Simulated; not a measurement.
# Zn2WBrO12Sr4, r2SCAN: a self-consistent calculation at fixed positions

Program: an electronic-structure code (development build), plane waves with its own PAW datasets. The cell is a crystal's, with a point defect. It was generated, and needn't be a real material.

## Input

Lengths are in Å, energies in eV and positions fractional. Keys for the starting density, mixing and convergence are left out.

```yaml
crystal:
  lattice:
    - [-4.047646, 8.127037, 3.975986]
    - [4.108798, -0.019517, 4.076173]
    - [4.108363, 4.103417, -0.019082]
  atoms:
    - { symbol: Zn, position: [0.246129, 0.775928, 0.52695] }
    - { symbol: Zn, position: [0.760038, 0.272424, 0.504254] }
    - { symbol: W, position: [0.989365, 0.999227, 0.01837] }
    - { symbol: Br, position: [0.497633, 0.48507, 0.012773] }
    - { symbol: O, position: [0.340134, 0.655352, 0.256225] }
    - { symbol: O, position: [0.850986, 0.163665, 0.296569] }
    - { symbol: O, position: [0.140225, 0.850796, 0.271533] }
    - { symbol: O, position: [0.633499, 0.386591, 0.256858] }
    - { symbol: O, position: [0.143896, 0.880615, 0.718399] }
    - { symbol: O, position: [0.630007, 0.337957, 0.750666] }
    - { symbol: O, position: [0.36149, 0.647159, 0.728876] }
    - { symbol: O, position: [0.869324, 0.138003, 0.719279] }
    - { symbol: O, position: [0.139987, 0.415951, 0.714597] }
    - { symbol: O, position: [0.62968, 0.889004, 0.713726] }
    - { symbol: O, position: [0.363259, 0.087695, 0.295038] }
    - { symbol: O, position: [0.868272, 0.605271, 0.268069] }
    - { symbol: Sr, position: [0.131276, 0.393165, 0.236594] }
    - { symbol: Sr, position: [0.636681, 0.846606, 0.291038] }
    - { symbol: Sr, position: [0.384138, 0.096637, 0.745434] }
    - { symbol: Sr, position: [0.87894, 0.624681, 0.744841] }
kpoints:
  mp_grid: { grid: [2, 4, 4], shift: [0.5, 0.5, 0.0] }
magnetization:
  spin_polarized: false
scf:
  occupations: { method: fermi_dirac }
  lower_state_search: "off"
hamiltonian:
  pseudopotentials: { kind: paw }
  xc: r2scan
basis:
  ecutwfc: 500
```

## Result

- Free energy: -40880.8797 eV per cell, -2044.0440 eV per atom (its zero depends on the PAW datasets)
- Energy extrapolated to zero smearing: -40880.8120 eV per cell
- Valence electrons: 157
- k-points at the start of the run: 16
- Spin: not polarised

Electrons near each atom are the smooth valence density's integral over a sphere (radii in Å: Zn 1.40, W 1.40, Br 1.40, O 0.95, Sr 1.40). The spheres may overlap, only waves up to 11 Å⁻¹ are summed, and the values aren't ionic charges.

| Atom | Electrons |
|---|---|
| Zn 1 | 13.97 |
| Zn 2 | 13.69 |
| W 3 | 11.81 |
| Br 4 | 5.91 |
| O 5 | 5.51 |
| O 6 | 5.70 |
| O 7 | 5.58 |
| O 8 | 5.56 |
| O 9 | 5.77 |
| O 10 | 5.62 |
| O 11 | 5.64 |
| O 12 | 5.67 |
| O 13 | 5.58 |
| O 14 | 5.55 |
| O 15 | 5.66 |
| O 16 | 5.71 |
| Sr 17 | 7.97 |
| Sr 18 | 7.98 |
| Sr 19 | 7.97 |
| Sr 20 | 7.95 |

Long-wave Fourier components of the smooth valence density, as its integral over the cell times exp(-iG·r), in electrons:

| h k l | d, Å | Re | Im |
|---|---|---|---|
| 1 0 0 | 9.323 | 7.24 | -0.20 |
| 1 0 1 | 4.957 | 6.48 | -2.67 |
| 0 1 1 | 4.945 | 1.52 | 2.04 |
| 0 1 0 | 4.933 | 5.35 | 3.10 |
| 1 -1 0 | 4.739 | -17.4 | -2.98 |
| 0 0 1 | 4.738 | -16.9 | 0.81 |
| 1 1 1 | 4.708 | -8.39 | 5.36 |
| 2 0 0 | 4.662 | -16.8 | 1.70 |
| 1 -1 -1 | 4.093 | 29.5 | 4.68 |
| 2 0 1 | 4.088 | 28.8 | 1.70 |
| 1 1 0 | 4.060 | 28.5 | -3.48 |
| 2 -1 0 | 3.754 | 3.09 | 5.89 |
| 1 0 -1 | 3.742 | 2.82 | 1.28 |
| 2 1 1 | 3.718 | 2.68 | -1.37 |

This state isn't known to be the ground state.
